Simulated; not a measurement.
# As2B2Nb2P, a composed functional: a self-consistent calculation at fixed positions

Program: an electronic-structure code (development build), plane waves with its own PAW datasets. The cell is a crystal's, with a point defect. It was generated, and needn't be a real material.

## Input

Lengths are in Å, energies in eV and positions fractional. Keys for the starting density, mixing and convergence are left out.

```yaml
crystal:
  lattice:
    - [3.627525, -0.081337, -0.080018]
    - [-0.081337, 3.606258, -0.011825]
    - [-0.181069, -0.026759, 7.784303]
  atoms:
    - { symbol: As, position: [0.254399, 0.255966, 0.616807] }
    - { symbol: As, position: [0.766462, 0.74891, 0.372011] }
    - { symbol: B, position: [0.745256, 0.2387, 0.996984] }
    - { symbol: B, position: [0.258834, 0.78294, 0.983499] }
    - { symbol: Nb, position: [0.239474, 0.289666, 0.241] }
    - { symbol: Nb, position: [0.740538, 0.752789, 0.742548] }
    - { symbol: P, position: [0.734176, 0.729043, 0.02424] }
kpoints:
  mp_grid: { grid: [5, 5, 3], shift: [0.5, 0.5, 0.0] }
magnetization:
  spin_polarized: false
scf:
  occupations: { method: cold, width: 0.0436 }
  lower_state_search: "off"
hamiltonian:
  pseudopotentials: { kind: paw }
  xc: { exchange: rpbe, correlation: vwn5 }
basis:
  ecutwfc: 420
```

## Result

- Free energy: -20101.4564 eV per cell, -2871.6366 eV per atom (its zero depends on the PAW datasets)
- Energy extrapolated to zero smearing: -20101.4566 eV per cell
- Valence electrons: 67
- k-points at the start of the run: 38
- Spin: not polarised

Electrons near each atom are the smooth valence density's integral over a sphere (radii in Å: As 1.40, B 1.15, Nb 1.40, P 1.39). The spheres may overlap, only waves up to 11 Å⁻¹ are summed, and the values aren't ionic charges.

| Atom | Electrons |
|---|---|
| As 1 | 14.22 |
| As 2 | 14.25 |
| B 3 | 3.24 |
| B 4 | 3.16 |
| Nb 5 | 11.28 |
| Nb 6 | 11.55 |
| P 7 | 6.35 |

Long-wave Fourier components of the smooth valence density, as its integral over the cell times exp(-iG·r), in electrons:

| h k l | d, Å | Re | Im |
|---|---|---|---|
| 0 0 1 | 7.778 | -10.4 | -0.97 |
| 0 0 2 | 3.889 | -9.89 | -2.01 |
| 1 0 0 | 3.622 | 0.49 | 2.46 |
| 0 1 0 | 3.603 | -2.23 | 2.70 |
| 1 0 -1 | 3.342 | -1.12 | 3.98 |
| 0 1 -1 | 3.280 | 0.07 | 0.02 |
| 0 1 1 | 3.259 | 0.73 | 3.68 |
| 1 0 1 | 3.228 | -0.41 | 0.01 |
| 1 0 -2 | 2.713 | 17.9 | -1.17 |
| 0 1 -2 | 2.654 | 19.9 | -0.77 |
| 0 1 2 | 2.632 | -16.9 | 0.23 |
| 1 -1 0 | 2.614 | 28.5 | 1.23 |
| 0 0 3 | 2.593 | 15.3 | 1.05 |
| 1 0 2 | 2.592 | -18.0 | 1.17 |

This state isn't known to be the ground state.
